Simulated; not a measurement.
# Ga2Li4Ir2Lu2Mg2, a composed functional: a self-consistent calculation at fixed positions

Program: an electronic-structure code (development build), plane waves with its own PAW datasets. The cell is a stack of two films. It was generated, and needn't be a real material.

## Input

Lengths are in Å, energies in eV and positions fractional. Keys for the starting density, mixing and convergence are left out.

```yaml
crystal:
  lattice:
    - [5.771941, -0.028112, 0.025308]
    - [0.019878, -4.115325, 0.024097]
    - [0.045056, -0.06067, 10.346586]
  atoms:
    - { symbol: Ga, position: [0.318636, 0.791493, 0.103796] }
    - { symbol: Ga, position: [0.794865, 0.3488, 0.348135] }
    - { symbol: Li, position: [0.545099, 0.334899, 0.140108] }
    - { symbol: Li, position: [0.048853, 0.729301, 0.350999] }
    - { symbol: Li, position: [0.05662, 0.234339, 0.11527] }
    - { symbol: Li, position: [0.529544, 0.805127, 0.397498] }
    - { symbol: Ir, position: [0.800608, 0.726284, 0.102293] }
    - { symbol: Ir, position: [0.329873, 0.295722, 0.387099] }
    - { symbol: Lu, position: [0.486193, 0.788597, 0.625343] }
    - { symbol: Lu, position: [0.954657, 0.774918, 0.87077] }
    - { symbol: Mg, position: [0.935573, 0.254712, 0.623957] }
    - { symbol: Mg, position: [0.470973, 0.276484, 0.844735] }
kpoints:
  mp_grid: { grid: [3, 5, 2], shift: [0.0, 0.5, 0.0] }
magnetization:
  spin_polarized: false
scf:
  occupations: { method: fermi_dirac, width: 0.021 }
  lower_state_search: "off"
hamiltonian:
  pseudopotentials: { kind: paw }
  xc: { exchange: pbe, correlation: none }
basis:
  ecutwfc: 420
```

## Result

- Free energy: -64964.1925 eV per cell, -5413.6827 eV per atom (its zero depends on the PAW datasets)
- Energy extrapolated to zero smearing: -64964.1862 eV per cell
- Valence electrons: 142
- k-points at the start of the run: 16
- Spin: not polarised

Electrons near each atom are the smooth valence density's integral over a sphere (radii in Å: Ga 1.40, Li 1.40, Ir 1.40, Lu 1.40, Mg 1.40). The spheres may overlap, only waves up to 11 Å⁻¹ are summed, and the values aren't ionic charges.

| Atom | Electrons |
|---|---|
| Ga 1 | 11.91 |
| Ga 2 | 11.96 |
| Li 3 | 3.37 |
| Li 4 | 3.08 |
| Li 5 | 3.05 |
| Li 6 | 3.45 |
| Ir 7 | 15.90 |
| Ir 8 | 15.79 |
| Lu 9 | 22.75 |
| Lu 10 | 22.88 |
| Mg 11 | 8.82 |
| Mg 12 | 8.85 |

Long-wave Fourier components of the smooth valence density, as its integral over the cell times exp(-iG·r), in electrons:

| h k l | d, Å | Re | Im |
|---|---|---|---|
| 0 0 1 | 10.346 | 1.51 | 2.89 |
| 1 0 0 | 5.772 | -5.60 | 7.39 |
| 0 0 2 | 5.173 | 0.87 | -0.65 |
| 1 0 1 | 5.059 | 20.7 | 8.07 |
| 1 0 -1 | 5.022 | 24.5 | 7.46 |
| 0 1 0 | 4.115 | -3.10 | 25.2 |
| 1 0 2 | 3.869 | 0.62 | 17.0 |
| 0 1 1 | 3.839 | -12.4 | 38.1 |
| 1 0 -2 | 3.836 | -1.28 | -24.3 |
| 0 1 -1 | 3.808 | 20.3 | 15.3 |
| 0 0 3 | 3.449 | 4.38 | -5.50 |
| 1 1 0 | 3.366 | -7.66 | -3.70 |
| 1 -1 0 | 3.335 | 3.61 | -8.45 |
| 0 1 2 | 3.239 | 30.4 | -2.19 |

This state isn't known to be the ground state.
